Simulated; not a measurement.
# Ta2V4, PBE: a self-consistent calculation at fixed positions

Program: an electronic-structure code (development build), plane waves with its own PAW datasets. The cell matches entry 1527465 of the Crystallography Open Database, at 1.027 times its volume per atom.

## Input

Lengths are in Å, energies in eV and positions fractional. Keys for the starting density, mixing and convergence are left out.

```yaml
crystal:
  lattice:
    - [0.0, 3.611643, 3.611643]
    - [3.611643, 0.0, 3.611643]
    - [3.611643, 3.611643, 0.0]
  atoms:
    - { symbol: Ta, position: [0.0, 0.0, 0.0] }
    - { symbol: Ta, position: [0.25, 0.25, 0.25] }
    - { symbol: V, position: [0.625, 0.625, 0.625] }
    - { symbol: V, position: [0.125, 0.625, 0.625] }
    - { symbol: V, position: [0.625, 0.625, 0.125] }
    - { symbol: V, position: [0.625, 0.125, 0.625] }
kpoints:
  mp_grid: { grid: [4, 4, 4], shift: [0.0, 0.0, 0.0] }
magnetization:
  spin_polarized: false
scf:
  occupations: { method: fermi_dirac }
  lower_state_search: "off"
hamiltonian:
  pseudopotentials: { kind: paw }
  xc: pbe
basis:
  ecutwfc: 420
```

## Result

- Free energy: -31514.8616 eV per cell, -5252.4769 eV per atom (its zero depends on the PAW datasets)
- Energy extrapolated to zero smearing: -31514.7239 eV per cell
- Valence electrons: 78
- k-points at the start of the run: 8
- Spin: not polarised

Electrons near each atom are the smooth valence density's integral over a sphere (radii in Å: Ta 1.40, V 1.40). The spheres may overlap, only waves up to 11 Å⁻¹ are summed, and the values aren't ionic charges.

| Atom | Electrons |
|---|---|
| Ta 1 | 11.06 |
| Ta 2 | 11.06 |
| V 3 | 12.52 |
| V 4 | 12.52 |
| V 5 | 12.52 |
| V 6 | 12.52 |

Long-wave Fourier components of the smooth valence density, as its integral over the cell times exp(-iG·r), in electrons:

| h k l | d, Å | Re | Im |
|---|---|---|---|
| 0 1 0 | 4.170 | -5.44 | 5.44 |
| 1 0 0 | 4.170 | -5.44 | 5.44 |
| 0 0 1 | 4.170 | -5.44 | 5.44 |
| 1 1 1 | 4.170 | -5.44 | -5.44 |
| 1 -1 0 | 2.554 | 10.5 | 0.00 |
| 0 1 -1 | 2.554 | 10.5 | 0.00 |
| 1 0 -1 | 2.554 | 10.5 | 0.00 |
| 1 2 1 | 2.554 | 10.5 | 0.00 |
| 2 1 1 | 2.554 | 10.5 | 0.00 |
| 1 1 2 | 2.554 | 10.5 | 0.00 |
| 1 2 0 | 2.178 | 12.8 | 12.8 |
| 1 -1 1 | 2.178 | 12.8 | -12.8 |
| 1 -1 -1 | 2.178 | 12.8 | 12.8 |
| 2 1 0 | 2.178 | 12.8 | 12.8 |

This state isn't known to be the ground state.
